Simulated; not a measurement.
# Ca2Rh4, HSE06: a self-consistent calculation at fixed positions

Program: an electronic-structure code (development build), plane waves with its own PAW datasets. The cell is a known structure type with other elements put in, at an estimated volume. It was generated, and needn't be a real material.

## Input

Lengths are in Å, energies in eV and positions fractional. Keys for the starting density, mixing and convergence are left out.

```yaml
crystal:
  lattice:
    - [0.0, 3.954933, 3.954933]
    - [3.954933, 0.0, 3.954933]
    - [3.954933, 3.954933, 0.0]
  atoms:
    - { symbol: Ca, position: [0.125, 0.125, 0.125] }
    - { symbol: Ca, position: [0.875, 0.875, 0.875] }
    - { symbol: Rh, position: [0.5, 0.5, 0.5] }
    - { symbol: Rh, position: [0.0, 0.5, 0.5] }
    - { symbol: Rh, position: [0.5, 0.5, 0.0] }
    - { symbol: Rh, position: [0.5, 0.0, 0.5] }
kpoints:
  mp_grid: { grid: [2, 2, 2], shift: [0, 0, 0] }
magnetization:
  spin_polarized: false
scf:
  occupations: { method: fermi_dirac }
hamiltonian:
  pseudopotentials: { kind: paw }
  xc: hse06
basis:
  ecutwfc: 420
```

## Result

The hybrid ran on the mesh above. Its free energy and density were then corrected to a 4×4×4 mesh, by adding the change that a PBE run showed between the two meshes.

- Free energy: -29255.6487 eV per cell, -4875.9415 eV per atom (its zero depends on the PAW datasets)
- Valence electrons: 88
- k-points at the start of the run: 3
- Spin: not polarised

Electrons near each atom are the smooth valence density's integral over a sphere (radii in Å: Ca 1.40, Rh 1.40). The spheres may overlap, only waves up to 11 Å⁻¹ are summed, and the values aren't ionic charges.

| Atom | Electrons |
|---|---|
| Ca 1 | 8.39 |
| Ca 2 | 8.39 |
| Rh 3 | 16.09 |
| Rh 4 | 16.09 |
| Rh 5 | 16.09 |
| Rh 6 | 16.09 |

Long-wave Fourier components of the smooth valence density, as its integral over the cell times exp(-iG·r), in electrons:

| h k l | d, Å | Re | Im |
|---|---|---|---|
| 0 0 1 | 4.567 | -17.2 | 0.00 |
| 0 1 0 | 4.567 | -17.2 | 0.00 |
| 1 0 0 | 4.567 | -17.2 | 0.00 |
| 1 1 1 | 4.567 | 17.2 | 0.00 |
| 0 1 -1 | 2.797 | 10.3 | 0.00 |
| 1 0 -1 | 2.797 | 10.3 | 0.00 |
| 1 1 2 | 2.797 | -10.3 | 0.00 |
| 1 2 1 | 2.797 | -10.3 | 0.00 |
| 1 -1 0 | 2.797 | 10.3 | 0.00 |
| 2 1 1 | 2.797 | -10.3 | 0.00 |
| 0 1 2 | 2.385 | -23.4 | 0.00 |
| 0 2 1 | 2.385 | -23.4 | 0.00 |
| 1 0 2 | 2.385 | -23.4 | 0.00 |
| 1 1 -1 | 2.385 | 23.4 | 0.00 |

This state isn't known to be the ground state.
